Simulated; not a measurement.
# CoS4Mo2, a composed functional: a self-consistent calculation at fixed positions

Program: an electronic-structure code (development build), plane waves with its own PAW datasets. The cell is strained, with displaced atoms. It was generated, and needn't be a real material.

## Input

Lengths are in Å, energies in eV and positions fractional. Keys for the starting density, mixing and convergence are left out.

```yaml
crystal:
  lattice:
    - [-0.059447, 3.187614, 0.033016]
    - [3.800429, -1.608822, 5.049344]
    - [2.828937, -0.103725, -5.008204]
  atoms:
    - { symbol: Co, position: [0.028506, 0.015061, 0.002419] }
    - { symbol: S, position: [0.308988, 0.709363, 0.006865] }
    - { symbol: S, position: [0.593749, 0.244768, 0.977925] }
    - { symbol: S, position: [0.06256, 0.193854, 0.450645] }
    - { symbol: S, position: [0.863005, 0.803775, 0.559258] }
    - { symbol: Mo, position: [0.238379, 0.535755, 0.30207] }
    - { symbol: Mo, position: [0.769674, 0.48371, 0.718967] }
kpoints:
  mp_grid: { grid: [4, 2, 2], shift: [0, 0, 0] }
magnetization:
  spin_polarized: false
scf:
  occupations: { method: gaussian, width: 0.0153 }
hamiltonian:
  pseudopotentials: { kind: paw }
  xc: { exchange: pbesol, correlation: pbesol, exx: { coeff: 0.368 } }
basis:
  ecutwfc: 420
```

## Result

The hybrid ran on the mesh above. Its free energy and density were then corrected to a 6×3×4 mesh, by adding the change that a PBEsol run showed between the two meshes.

- Free energy: -18528.0964 eV per cell, -2646.8709 eV per atom (its zero depends on the PAW datasets)
- Valence electrons: 69
- k-points at the start of the run: 12
- Spin: not polarised

Electrons near each atom are the smooth valence density's integral over a sphere (radii in Å: Co 1.39, S 1.32, Mo 1.40). The spheres may overlap, only waves up to 11 Å⁻¹ are summed, and the values aren't ionic charges.

| Atom | Electrons |
|---|---|
| Co 1 | 17.05 |
| S 2 | 5.85 |
| S 3 | 5.69 |
| S 4 | 5.47 |
| S 5 | 5.58 |
| Mo 6 | 12.82 |
| Mo 7 | 13.00 |

Long-wave Fourier components of the smooth valence density, as its integral over the cell times exp(-iG·r), in electrons:

| h k l | d, Å | Re | Im |
|---|---|---|---|
| 0 1 0 | 5.774 | -5.37 | -0.20 |
| 0 0 1 | 5.256 | 9.80 | 0.85 |
| 0 1 -1 | 5.032 | 15.4 | -1.39 |
| 0 1 1 | 3.281 | 16.1 | -2.27 |
| 0 2 -1 | 3.119 | 13.7 | -3.34 |
| 1 -1 0 | 3.088 | 9.08 | -0.91 |
| 1 0 0 | 3.054 | 15.0 | -2.35 |
| 0 2 0 | 2.887 | 17.6 | -5.58 |
| 0 1 -2 | 2.870 | 22.9 | -0.02 |
| 1 0 -1 | 2.828 | 20.5 | -2.87 |
| 1 -1 1 | 2.745 | 20.5 | -2.73 |
| 0 0 2 | 2.628 | 7.48 | 1.39 |
| 1 -1 -1 | 2.587 | -6.02 | -3.16 |
| 0 2 -2 | 2.516 | -7.66 | -2.88 |

This state isn't known to be the ground state.
